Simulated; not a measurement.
# Rb2Al2Cl8, r2SCAN: a self-consistent calculation at fixed positions

Program: an electronic-structure code (development build), plane waves with its own PAW datasets. The cell is a known structure type with other elements put in, then strained and with its atoms displaced. It was generated, and needn't be a real material.

## Input

Lengths are in Å, energies in eV and positions fractional. Keys for the starting density, mixing and convergence are left out.

```yaml
crystal:
  lattice:
    - [5.83733, -0.023512, 0.02157]
    - [-0.023512, 5.89252, -0.071401]
    - [0.026443, -0.087534, 7.277775]
  atoms:
    - { symbol: Rb, position: [0.001515, 0.50951, 0.506646] }
    - { symbol: Rb, position: [0.517169, 0.022266, 0.478553] }
    - { symbol: Al, position: [0.993737, 0.949652, 0.002898] }
    - { symbol: Al, position: [0.542216, 0.491775, 0.009899] }
    - { symbol: Cl, position: [0.242613, 0.74009, 0.003015] }
    - { symbol: Cl, position: [0.25255, 0.244183, 0.004924] }
    - { symbol: Cl, position: [0.771154, 0.283864, 0.002456] }
    - { symbol: Cl, position: [0.736308, 0.755087, 0.003816] }
    - { symbol: Cl, position: [0.017756, 0.993014, 0.308572] }
    - { symbol: Cl, position: [0.479088, 0.47524, 0.723144] }
    - { symbol: Cl, position: [0.022974, 0.023792, 0.744344] }
    - { symbol: Cl, position: [0.528881, 0.4916, 0.261865] }
kpoints:
  mp_grid: { grid: [3, 3, 3], shift: [0.5, 0.0, 0.0] }
magnetization:
  spin_polarized: false
scf:
  occupations: { method: methfessel_paxton, width: 0.0182 }
  lower_state_search: "off"
hamiltonian:
  pseudopotentials: { kind: paw }
  xc: r2scan
basis:
  ecutwfc: 500
```

## Result

- Free energy: -16316.3962 eV per cell, -1359.6997 eV per atom (its zero depends on the PAW datasets)
- Energy extrapolated to zero smearing: -16316.3962 eV per cell
- Valence electrons: 80
- k-points at the start of the run: 14
- Spin: not polarised

Electrons near each atom are the smooth valence density's integral over a sphere (radii in Å: Rb 1.40, Al 1.40, Cl 1.28). The spheres may overlap, only waves up to 11 Å⁻¹ are summed, and the values aren't ionic charges.

| Atom | Electrons |
|---|---|
| Rb 1 | 7.46 |
| Rb 2 | 7.47 |
| Al 3 | 4.31 |
| Al 4 | 5.06 |
| Cl 5 | 6.61 |
| Cl 6 | 6.53 |
| Cl 7 | 6.67 |
| Cl 8 | 6.75 |
| Cl 9 | 6.37 |
| Cl 10 | 6.42 |
| Cl 11 | 6.51 |
| Cl 12 | 6.59 |

Long-wave Fourier components of the smooth valence density, as its integral over the cell times exp(-iG·r), in electrons:

| h k l | d, Å | Re | Im |
|---|---|---|---|
| 0 0 1 | 7.276 | 10.3 | -1.08 |
| 0 1 0 | 5.891 | -1.36 | -1.93 |
| 1 0 0 | 5.837 | 0.60 | -0.16 |
| 0 1 -1 | 4.633 | -3.30 | 1.49 |
| 1 0 1 | 4.569 | 1.41 | 1.39 |
| 1 0 -1 | 4.537 | -2.34 | -1.56 |
| 0 1 1 | 4.526 | -0.52 | 0.34 |
| 1 -1 0 | 4.163 | 10.4 | -3.35 |
| 1 1 0 | 4.130 | 9.98 | -0.50 |
| 1 -1 1 | 3.648 | 7.36 | 0.80 |
| 0 0 2 | 3.638 | 13.0 | 1.85 |
| 1 1 -1 | 3.610 | 9.21 | -3.26 |
| 1 -1 -1 | 3.579 | 10.4 | -0.64 |
| 1 1 1 | 3.574 | 7.70 | -2.37 |

This state isn't known to be the ground state.
